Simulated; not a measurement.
# GaSe, BLYP with spin-orbit coupling: a self-consistent calculation at fixed positions

Program: an electronic-structure code (development build), plane waves with its own PAW datasets. The cell is a known structure type with other elements put in, at an estimated volume. It was generated, and needn't be a real material.

## Input

Lengths are in Å, energies in eV and positions fractional. Keys for the starting density, mixing and convergence are left out.

```yaml
crystal:
  lattice:
    - [0.0, 2.813831, 2.813831]
    - [2.813831, 0.0, 2.813831]
    - [2.813831, 2.813831, 0.0]
  atoms:
    - { symbol: Ga, position: [0.0, 0.0, 0.0] }
    - { symbol: Se, position: [0.5, 0.5, 0.5] }
kpoints:
  mp_grid: { grid: [6, 6, 6], shift: [0.0, 0.0, 0.0] }
magnetization:
  noncollinear: true
  spin_orbit: true
scf:
  occupations: { method: fermi_dirac }
hamiltonian:
  pseudopotentials: { kind: paw_fr }
  xc: blyp
basis:
  ecutwfc: 420
```

## Result

- Free energy: -9273.9544 eV per cell, -4636.9772 eV per atom (its zero depends on the PAW datasets)
- Energy extrapolated to zero smearing: -9273.9308 eV per cell
- Valence electrons: 29
- k-points at the start of the run: 16
- Spin: spinor wavefunctions, with every site's spin moment under 0.01 μB

Electrons near each atom are the smooth valence density's integral over a sphere (radii in Å: Ga 1.40, Se 1.40). The spheres may overlap, only waves up to 11 Å⁻¹ are summed, and the values aren't ionic charges.

| Atom | Electrons |
|---|---|
| Ga 1 | 11.67 |
| Se 2 | 14.94 |

Long-wave Fourier components of the smooth valence density, as its integral over the cell times exp(-iG·r), in electrons:

| h k l | d, Å | Re | Im |
|---|---|---|---|
| 0 0 1 | 3.249 | -2.03 | 0.00 |
| 0 1 0 | 3.249 | -2.03 | 0.00 |
| 1 0 0 | 3.249 | -2.03 | 0.00 |
| 1 1 1 | 3.249 | -2.03 | 0.00 |
| 0 1 1 | 2.814 | 19.2 | 0.00 |
| 1 0 1 | 2.814 | 19.2 | 0.00 |
| 1 1 0 | 2.814 | 19.2 | 0.00 |
| 0 1 -1 | 1.990 | 14.6 | 0.00 |
| 1 0 -1 | 1.990 | 14.6 | 0.00 |
| 1 1 2 | 1.990 | 14.6 | 0.00 |
| 1 2 1 | 1.990 | 14.6 | 0.00 |
| 1 -1 0 | 1.990 | 14.6 | 0.00 |
| 2 1 1 | 1.990 | 14.6 | 0.00 |
| 0 1 2 | 1.697 | -0.44 | 0.00 |

This state isn't known to be the ground state.
